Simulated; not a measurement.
# In5PtYb, PBE: a self-consistent calculation at fixed positions

Program: an electronic-structure code (development build), plane waves with its own PAW datasets. The cell is a known structure type with other elements put in, then strained and with its atoms displaced. It was generated, and needn't be a real material.

## Input

Lengths are in Å, energies in eV and positions fractional. Keys for the starting density, mixing and convergence are left out.

```yaml
crystal:
  lattice:
    - [4.489916, 0.025097, 0.006571]
    - [0.025097, 4.55812, -0.070376]
    - [0.010529, -0.112765, 7.252151]
  atoms:
    - { symbol: In, position: [0.492454, 0.485297, 0.01293] }
    - { symbol: Pt, position: [0.016327, 0.990221, 0.470518] }
    - { symbol: In, position: [0.515785, 0.987068, 0.274239] }
    - { symbol: In, position: [0.020596, 0.504476, 0.251767] }
    - { symbol: In, position: [0.467082, 0.947772, 0.690855] }
    - { symbol: In, position: [0.054068, 0.526697, 0.705387] }
    - { symbol: Yb, position: [0.931575, 0.991471, 0.001211] }
kpoints:
  mp_grid: { grid: [4, 4, 3], shift: [0.0, 0.5, 0.5] }
magnetization:
  spin_polarized: true
scf:
  occupations: { method: gaussian, width: 0.0819 }
hamiltonian:
  pseudopotentials: { kind: paw }
  xc: pbe
basis:
  ecutwfc: 420
```

## Result

- Free energy: -54308.1258 eV per cell, -7758.3037 eV per atom (its zero depends on the PAW datasets)
- Energy extrapolated to zero smearing: -54308.1216 eV per cell
- Valence electrons: 107
- k-points at the start of the run: 24
- Spin: collinear, with every site's spin moment under 0.01 μB

Electrons near each atom are the smooth valence density's integral over a sphere (radii in Å: In 1.40, Pt 1.40, Yb 1.40). The spheres may overlap, only waves up to 11 Å⁻¹ are summed, and the values aren't ionic charges.

| Atom | Electrons |
|---|---|
| In 1 | 11.68 |
| Pt 2 | 17.15 |
| In 3 | 11.74 |
| In 4 | 11.69 |
| In 5 | 11.64 |
| In 6 | 11.58 |
| Yb 7 | 22.30 |

Long-wave Fourier components of the smooth valence density, as its integral over the cell times exp(-iG·r), in electrons:

| h k l | d, Å | Re | Im |
|---|---|---|---|
| 0 0 1 | 7.250 | 8.29 | -5.26 |
| 0 1 0 | 4.556 | 23.9 | 6.98 |
| 1 0 0 | 4.490 | 21.9 | 0.76 |
| 0 1 -1 | 3.913 | -2.22 | 0.10 |
| 1 0 1 | 3.822 | 1.28 | 8.14 |
| 1 0 -1 | 3.812 | -6.94 | 12.0 |
| 0 1 1 | 3.805 | -8.29 | -4.51 |
| 0 0 2 | 3.625 | 7.72 | -4.89 |
| 1 1 0 | 3.216 | 4.76 | 9.85 |
| 1 -1 0 | 3.180 | 3.55 | 8.57 |
| 1 1 -1 | 2.961 | 15.1 | 9.62 |
| 1 -1 1 | 2.938 | 17.7 | 4.56 |
| 1 1 1 | 2.919 | 17.8 | 9.15 |
| 1 -1 -1 | 2.887 | 18.0 | 8.37 |

This state isn't known to be the ground state.
